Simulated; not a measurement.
# Sn2La6, a composed functional: a self-consistent calculation at fixed positions

Program: an electronic-structure code (development build), plane waves with its own PAW datasets. The cell is a known structure type with other elements put in, at an estimated volume. It was generated, and needn't be a real material.

## Input

Lengths are in Å, energies in eV and positions fractional. Keys for the starting density, mixing and convergence are left out.

```yaml
crystal:
  lattice:
    - [6.529416, 0.0, 0.0]
    - [0.0, 6.529416, 0.0]
    - [0.0, 0.0, 6.529416]
  atoms:
    - { symbol: Sn, position: [0.0, 0.0, 0.0] }
    - { symbol: Sn, position: [0.5, 0.5, 0.5] }
    - { symbol: La, position: [0.25, 0.0, 0.5] }
    - { symbol: La, position: [0.5, 0.75, 0.0] }
    - { symbol: La, position: [0.75, 0.0, 0.5] }
    - { symbol: La, position: [0.5, 0.25, 0.0] }
    - { symbol: La, position: [0.0, 0.5, 0.75] }
    - { symbol: La, position: [0.0, 0.5, 0.25] }
kpoints:
  mp_grid: { grid: [2, 2, 2], shift: [0, 0, 0] }
magnetization:
  spin_polarized: false
scf:
  occupations: { method: fermi_dirac }
hamiltonian:
  pseudopotentials: { kind: paw }
  xc: { exchange: pbe, correlation: pbe, exx: { coeff: 0.341 } }
basis:
  ecutwfc: 420
```

## Result

The hybrid ran on the mesh above. Its free energy and density were then corrected to a 3×3×3 mesh, by adding the change that a PBE run showed between the two meshes.

- Free energy: -49589.1325 eV per cell, -6198.6416 eV per atom (its zero depends on the PAW datasets)
- Valence electrons: 94
- k-points at the start of the run: 4
- Spin: not polarised

Electrons near each atom are the smooth valence density's integral over a sphere (radii in Å: Sn 1.40, La 1.40). The spheres may overlap, only waves up to 11 Å⁻¹ are summed, and the values aren't ionic charges.

| Atom | Electrons |
|---|---|
| Sn 1 | 12.21 |
| Sn 2 | 12.21 |
| La 3 | 8.20 |
| La 4 | 8.20 |
| La 5 | 8.20 |
| La 6 | 8.20 |
| La 7 | 8.20 |
| La 8 | 8.20 |

Long-wave Fourier components of the smooth valence density, as the integral over the cell of the density times exp(-iG·r), in electrons:

| h k l | d, Å | Re | Im |
|---|---|---|---|
| 0 1 1 | 4.617 | 8.14 | 0.00 |
| 0 1 -1 | 4.617 | 8.14 | 0.00 |
| 1 0 1 | 4.617 | 8.14 | 0.00 |
| 1 0 -1 | 4.617 | 8.14 | 0.00 |
| 1 1 0 | 4.617 | 8.14 | 0.00 |
| 1 -1 0 | 4.617 | 8.14 | 0.00 |
| 0 0 2 | 3.265 | 27.2 | 0.00 |
| 0 2 0 | 3.265 | 27.2 | 0.00 |
| 2 0 0 | 3.265 | 27.2 | 0.00 |
| 0 1 2 | 2.920 | 14.7 | 0.00 |
| 0 1 -2 | 2.920 | 14.7 | 0.00 |
| 0 2 1 | 2.920 | -14.7 | 0.00 |
| 0 2 -1 | 2.920 | -14.7 | 0.00 |
| 1 0 2 | 2.920 | -14.7 | 0.00 |

This state isn't known to be the ground state.
